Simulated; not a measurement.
# YbS2Os, a composed functional: a self-consistent calculation at fixed positions

Program: an electronic-structure code (development build), plane waves with its own PAW datasets. The cell is a known structure type with other elements put in, then strained and with its atoms displaced. It was generated, and needn't be a real material.

## Input

Lengths are in Å, energies in eV and positions fractional. Keys for the starting density, mixing and convergence are left out.

```yaml
crystal:
  lattice:
    - [1.841641, 3.19079, 0.000832]
    - [-1.848935, 3.195001, -0.006446]
    - [0.01624, -2.134747, 6.980113]
  atoms:
    - { symbol: Yb, position: [0.544255, 0.534668, 0.500936] }
    - { symbol: S, position: [0.318614, 0.231252, 0.68352] }
    - { symbol: S, position: [0.78838, 0.820572, 0.309806] }
    - { symbol: Os, position: [0.006611, 0.083257, 0.038089] }
kpoints:
  mp_grid: { grid: [6, 6, 3], shift: [0.0, 0.0, 0.5] }
magnetization:
  spin_polarized: false
scf:
  occupations: { method: fermi_dirac, width: 0.0784 }
  lower_state_search: "off"
hamiltonian:
  pseudopotentials: { kind: paw }
  xc: { exchange: b88, correlation: pbe }
basis:
  ecutwfc: 420
```

## Result

- Free energy: -27061.1795 eV per cell, -6765.2949 eV per atom (its zero depends on the PAW datasets)
- Energy extrapolated to zero smearing: -27061.1099 eV per cell
- Valence electrons: 52
- k-points at the start of the run: 56
- Spin: not polarised

Electrons near each atom are the smooth valence density's integral over a sphere (radii in Å: Yb 1.40, S 1.32, Os 1.40). The spheres may overlap, only waves up to 11 Å⁻¹ are summed, and the values aren't ionic charges.

| Atom | Electrons |
|---|---|
| Yb 1 | 22.54 |
| S 2 | 5.49 |
| S 3 | 5.45 |
| Os 4 | 14.13 |

Long-wave Fourier components of the smooth valence density, as its integral over the cell times exp(-iG·r), in electrons:

| h k l | d, Å | Re | Im |
|---|---|---|---|
| 0 0 1 | 6.978 | -12.1 | -3.28 |
| 0 0 2 | 3.489 | 22.5 | -5.28 |
| 0 1 0 | 3.160 | -6.76 | -1.39 |
| 1 1 -1 | 3.157 | -4.89 | 4.39 |
| 1 0 0 | 3.157 | -7.37 | 4.38 |
| 0 1 -1 | 3.062 | 19.8 | -5.08 |
| 1 1 0 | 3.053 | 17.7 | -10.3 |
| 1 0 -1 | 3.051 | 20.5 | -0.94 |
| 1 0 1 | 2.728 | 26.6 | -7.88 |
| 1 1 -2 | 2.728 | 24.8 | -9.69 |
| 0 1 1 | 2.724 | 24.2 | -9.49 |
| 0 1 -2 | 2.547 | -5.03 | 2.35 |
| 1 1 1 | 2.537 | -5.84 | 0.65 |
| 1 0 -2 | 2.535 | -4.68 | 6.00 |

This state isn't known to be the ground state.
